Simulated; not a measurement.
# Sr2Cu3S2O2, PBE: a self-consistent calculation at fixed positions

Program: an electronic-structure code (development build), plane waves with its own PAW datasets. The cell is disordered. It was generated, and needn't be a real material.

## Input

Lengths are in Å, energies in eV and positions fractional. Keys for the starting density, mixing and convergence are left out.

```yaml
crystal:
  lattice:
    - [5.447139, -0.121618, -0.484805]
    - [-0.355961, 5.714431, 0.180154]
    - [-0.221756, 0.135014, 4.729486]
  atoms:
    - { symbol: Sr, position: [0.478525, 0.914979, 0.427391] }
    - { symbol: Sr, position: [0.723758, 0.429808, 0.575537] }
    - { symbol: Cu, position: [0.964103, 0.986296, 0.273284] }
    - { symbol: S, position: [0.22169, 0.290325, 0.495959] }
    - { symbol: S, position: [0.080647, 0.598453, 0.244155] }
    - { symbol: Cu, position: [0.183574, 0.878128, 0.881635] }
    - { symbol: Cu, position: [0.3209, 0.294002, 0.018552] }
    - { symbol: O, position: [0.939364, 0.315815, 0.051315] }
    - { symbol: O, position: [0.16923, 0.550982, 0.710186] }
kpoints:
  mp_grid: { grid: [4, 3, 4], shift: [0.0, 0.5, 0.5] }
magnetization:
  spin_polarized: false
scf:
  occupations: { method: fermi_dirac }
  lower_state_search: "off"
hamiltonian:
  pseudopotentials: { kind: paw }
  xc: pbe
basis:
  ecutwfc: 420
```

## Result

- Free energy: -29897.2784 eV per cell, -3321.9198 eV per atom (its zero depends on the PAW datasets)
- Energy extrapolated to zero smearing: -29897.2168 eV per cell
- Valence electrons: 101
- k-points at the start of the run: 24
- Spin: not polarised

Electrons near each atom are the smooth valence density's integral over a sphere (radii in Å: Sr 1.40, Cu 1.40, S 1.32, O 0.95). The spheres may overlap, only waves up to 11 Å⁻¹ are summed, and the values aren't ionic charges.

| Atom | Electrons |
|---|---|
| Sr 1 | 8.23 |
| Sr 2 | 8.22 |
| Cu 3 | 18.69 |
| S 4 | 5.77 |
| S 5 | 5.65 |
| Cu 6 | 18.61 |
| Cu 7 | 18.68 |
| O 8 | 5.60 |
| O 9 | 5.64 |

Long-wave Fourier components of the smooth valence density, as its integral over the cell times exp(-iG·r), in electrons:

| h k l | d, Å | Re | Im |
|---|---|---|---|
| 0 1 0 | 5.699 | 12.5 | -7.81 |
| 1 0 0 | 5.402 | 20.5 | -30.8 |
| 0 0 1 | 4.686 | 14.1 | -8.00 |
| 1 -1 0 | 4.086 | 11.3 | -11.4 |
| 1 0 -1 | 3.795 | -6.78 | -13.3 |
| 1 1 0 | 3.774 | 10.5 | 4.28 |
| 0 1 1 | 3.715 | -4.28 | -22.0 |
| 0 1 -1 | 3.531 | 8.42 | 3.84 |
| 1 0 1 | 3.331 | 15.8 | -32.2 |
| 1 -1 -1 | 3.311 | -3.09 | 8.46 |
| 1 1 -1 | 3.026 | -5.87 | 5.46 |
| 1 -1 1 | 2.891 | 19.8 | -26.7 |
| 1 1 1 | 2.861 | 6.67 | 4.83 |
| 0 2 0 | 2.849 | 6.45 | 30.8 |

This state isn't known to be the ground state.
